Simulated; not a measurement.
# AlH2Fe2, PBE: a self-consistent calculation at fixed positions

Program: an electronic-structure code (development build), plane waves with its own PAW datasets. The cell is a known structure type with other elements put in, at an estimated volume. It was generated, and needn't be a real material.

## Input

Lengths are in Å, energies in eV and positions fractional. Keys for the starting density, mixing and convergence are left out.

```yaml
crystal:
  lattice:
    - [2.889891, 0.0, 0.0]
    - [1.444945, -5.46044, 0.0]
    - [0.0, 0.0, -2.842434]
  atoms:
    - { symbol: Al, position: [0.0, 0.0, 0.0] }
    - { symbol: H, position: [0.22, 0.56, 0.0] }
    - { symbol: H, position: [0.78, 0.44, 0.0] }
    - { symbol: Fe, position: [0.352, 0.296, 0.5] }
    - { symbol: Fe, position: [0.648, 0.704, 0.5] }
kpoints:
  mp_grid: { grid: [6, 4, 6], shift: [0.0, 0.5, 0.0] }
magnetization:
  spin_polarized: false
scf:
  occupations: { method: fermi_dirac }
  lower_state_search: "off"
hamiltonian:
  pseudopotentials: { kind: paw }
  xc: pbe
basis:
  ecutwfc: 420
```

## Result

- Free energy: -9528.6315 eV per cell, -1905.7263 eV per atom (its zero depends on the PAW datasets)
- Energy extrapolated to zero smearing: -9528.5388 eV per cell
- Valence electrons: 37
- k-points at the start of the run: 48
- Spin: not polarised

Electrons near each atom are the smooth valence density's integral over a sphere (radii in Å: Al 1.40, H 0.66, Fe 1.40). The spheres may overlap, only waves up to 11 Å⁻¹ are summed, and the values aren't ionic charges.

| Atom | Electrons |
|---|---|
| Al 1 | 2.43 |
| H 2 | 0.56 |
| H 3 | 0.56 |
| Fe 4 | 15.75 |
| Fe 5 | 15.75 |

Long-wave Fourier components of the smooth valence density, as its integral over the cell times exp(-iG·r), in electrons:

| h k l | d, Å | Re | Im |
|---|---|---|---|
| 0 1 0 | 5.460 | -7.84 | 0.00 |
| 0 0 1 | 2.842 | -20.6 | 0.00 |
| 1 0 0 | 2.794 | -12.6 | 0.00 |
| 1 1 0 | 2.794 | -12.6 | 0.00 |
| 0 2 0 | 2.730 | -17.0 | 0.00 |
| 0 1 1 | 2.521 | 5.01 | 0.00 |
| 0 1 -1 | 2.521 | 5.01 | 0.00 |
| 1 -1 0 | 2.263 | 17.1 | 0.00 |
| 1 2 0 | 2.263 | 17.1 | 0.00 |
| 1 0 1 | 1.992 | 9.94 | 0.00 |
| 1 0 -1 | 1.992 | 9.94 | 0.00 |
| 1 1 1 | 1.992 | 9.94 | 0.00 |
| 1 1 -1 | 1.992 | 9.94 | 0.00 |
| 0 2 1 | 1.969 | 14.2 | 0.00 |

This state isn't known to be the ground state.
